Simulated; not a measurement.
# Rh4Si4Nb4, PBE: a self-consistent calculation at fixed positions

Program: an electronic-structure code (development build), plane waves with its own PAW datasets. The cell is a slab in vacuum. It was generated, and needn't be a real material.

## Input

Lengths are in Å, energies in eV and positions fractional. Keys for the starting density, mixing and convergence are left out.

```yaml
crystal:
  lattice:
    - [6.500623, 0.0, 0.0]
    - [0.474513, -7.326085, 0.0]
    - [0.0, 0.0, 10.921895]
  atoms:
    - { symbol: Rh, position: [0.147769, 0.54757, 0.086557] }
    - { symbol: Rh, position: [0.343729, 0.037537, 0.253477] }
    - { symbol: Rh, position: [0.65448, 0.931501, 0.083166] }
    - { symbol: Rh, position: [0.862527, 0.434455, 0.256811] }
    - { symbol: Si, position: [0.777673, 0.62027, 0.087829] }
    - { symbol: Si, position: [0.716747, 0.125758, 0.263554] }
    - { symbol: Si, position: [0.267731, 0.877024, 0.085052] }
    - { symbol: Si, position: [0.223517, 0.360864, 0.254875] }
    - { symbol: Nb, position: [0.017526, 0.160487, 0.088138] }
    - { symbol: Nb, position: [0.474188, 0.64803, 0.258246] }
    - { symbol: Nb, position: [0.524226, 0.331835, 0.077783] }
    - { symbol: Nb, position: [0.958155, 0.814632, 0.256411] }
kpoints:
  mp_grid: { grid: [3, 3, 1], shift: [0.5, 0.0, 0.0] }
magnetization:
  spin_polarized: false
scf:
  occupations: { method: fermi_dirac }
  lower_state_search: "off"
hamiltonian:
  pseudopotentials: { kind: paw }
  xc: pbe
basis:
  ecutwfc: 420
```

## Result

- Free energy: -46357.6605 eV per cell, -3863.1384 eV per atom (its zero depends on the PAW datasets)
- Energy extrapolated to zero smearing: -46357.3769 eV per cell
- Valence electrons: 136
- k-points at the start of the run: 5
- Spin: not polarised

Electrons near each atom are the smooth valence density's integral over a sphere (radii in Å: Rh 1.40, Si 1.40, Nb 1.40). The spheres may overlap, only waves up to 11 Å⁻¹ are summed, and the values aren't ionic charges.

| Atom | Electrons |
|---|---|
| Rh 1 | 16.36 |
| Rh 2 | 16.35 |
| Rh 3 | 16.28 |
| Rh 4 | 16.40 |
| Si 5 | 3.69 |
| Si 6 | 3.40 |
| Si 7 | 3.59 |
| Si 8 | 3.65 |
| Nb 9 | 11.14 |
| Nb 10 | 11.10 |
| Nb 11 | 11.08 |
| Nb 12 | 11.12 |

Long-wave Fourier components of the smooth valence density, as its integral over the cell times exp(-iG·r), in electrons:

| h k l | d, Å | Re | Im |
|---|---|---|---|
| 0 0 1 | 10.922 | 53.1 | -97.0 |
| 0 1 0 | 7.326 | -1.51 | 0.96 |
| 1 0 0 | 6.487 | 1.90 | 0.79 |
| 0 1 1 | 6.084 | 2.90 | -2.05 |
| 0 1 -1 | 6.084 | -2.80 | -4.62 |
| 1 0 1 | 5.577 | 0.23 | -1.75 |
| 1 0 -1 | 5.577 | 0.05 | 2.61 |
| 0 0 2 | 5.461 | -28.5 | -44.5 |
| 1 1 0 | 5.020 | -13.9 | -0.92 |
| 1 -1 0 | 4.708 | -12.1 | 1.90 |
| 1 1 1 | 4.562 | -14.9 | 24.5 |
| 1 1 -1 | 4.562 | 3.17 | 4.19 |
| 0 1 2 | 4.378 | -2.21 | -6.28 |
| 0 1 -2 | 4.378 | 3.87 | -5.62 |

This state isn't known to be the ground state.
